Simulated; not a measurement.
# Ta4O10, PBE: a self-consistent calculation at fixed positions

Program: an electronic-structure code (development build), plane waves with its own PAW datasets. The cell is strained, with displaced atoms. It was generated, and needn't be a real material.

## Input

Lengths are in Å, energies in eV and positions fractional. Keys for the starting density, mixing and convergence are left out.

```yaml
crystal:
  lattice:
    - [6.68861191, 2.46487035, 0.11762444]
    - [6.70087671, -2.49717746, 0.05216352]
    - [1.35516786, -0.0756929, -5.43081448]
  atoms:
    - { symbol: Ta, position: [0.38830115, 0.88922505, 0.73644239] }
    - { symbol: Ta, position: [0.1066935, 0.61225429, 0.76247178] }
    - { symbol: Ta, position: [0.61698772, 0.10077749, 0.26284642] }
    - { symbol: Ta, position: [0.89251685, 0.3840909, 0.23774414] }
    - { symbol: O, position: [0.10135557, 0.89763029, 0.75318699] }
    - { symbol: O, position: [0.90154544, 0.10232128, 0.24681811] }
    - { symbol: O, position: [0.43737403, 0.33798616, 0.00859799] }
    - { symbol: O, position: [0.66473903, 0.55902317, 0.48891622] }
    - { symbol: O, position: [0.56203358, 0.65980609, 0.99437088] }
    - { symbol: O, position: [0.33961266, 0.43627927, 0.51141212] }
    - { symbol: O, position: [0.72416542, 0.87253932, 0.64588667] }
    - { symbol: O, position: [0.13361229, 0.2668411, 0.85529332] }
    - { symbol: O, position: [0.26822439, 0.13148538, 0.35840123] }
    - { symbol: O, position: [0.86956637, 0.72688516, 0.14270233] }
kpoints:
  mp_grid: { grid: [4, 4, 4], shift: [0.0, 0.5, 0.5] }
magnetization:
  spin_polarized: false
scf:
  occupations: { method: fermi_dirac }
  lower_state_search: "off"
hamiltonian:
  pseudopotentials: { kind: paw }
  xc: pbe
basis:
  ecutwfc: 420
```

## Result

- Free energy: -45416.4767 eV per cell, -3244.0341 eV per atom (its zero depends on the PAW datasets)
- Energy extrapolated to zero smearing: -45416.4767 eV per cell
- Valence electrons: 112
- k-points at the start of the run: 32
- Spin: not polarised

Electrons near each atom are the smooth valence density's integral over a sphere (radii in Å: Ta 1.40, O 0.95). The spheres may overlap, only waves up to 11 Å⁻¹ are summed, and the values aren't ionic charges.

| Atom | Electrons |
|---|---|
| Ta 1 | 12.00 |
| Ta 2 | 11.95 |
| Ta 3 | 11.93 |
| Ta 4 | 12.08 |
| O 5 | 5.72 |
| O 6 | 5.72 |
| O 7 | 5.90 |
| O 8 | 5.87 |
| O 9 | 5.91 |
| O 10 | 5.85 |
| O 11 | 5.75 |
| O 12 | 5.73 |
| O 13 | 5.76 |
| O 14 | 5.74 |

Long-wave Fourier components of the smooth valence density, as its integral over the cell times exp(-iG·r), in electrons:

| h k l | d, Å | Re | Im |
|---|---|---|---|
| 1 1 0 | 6.516 | -11.2 | -0.41 |
| 0 0 1 | 5.446 | 0.13 | 0.04 |
| 1 1 1 | 4.750 | -0.24 | 0.05 |
| 1 0 0 | 4.638 | -0.47 | 0.12 |
| 0 1 0 | 4.634 | -0.39 | -0.03 |
| 1 1 -1 | 3.774 | 0.74 | 0.26 |
| 0 1 1 | 3.731 | -26.7 | 0.12 |
| 1 0 1 | 3.635 | 26.8 | -0.32 |
| 1 0 -1 | 3.436 | -20.0 | 0.38 |
| 0 1 -1 | 3.357 | 19.5 | 0.28 |
| 2 1 0 | 3.271 | 2.87 | -0.24 |
| 1 2 0 | 3.266 | 2.11 | 0.08 |
| 2 2 0 | 3.258 | -28.0 | -0.97 |
| 2 2 1 | 3.131 | -0.22 | -0.16 |

This state isn't known to be the ground state.
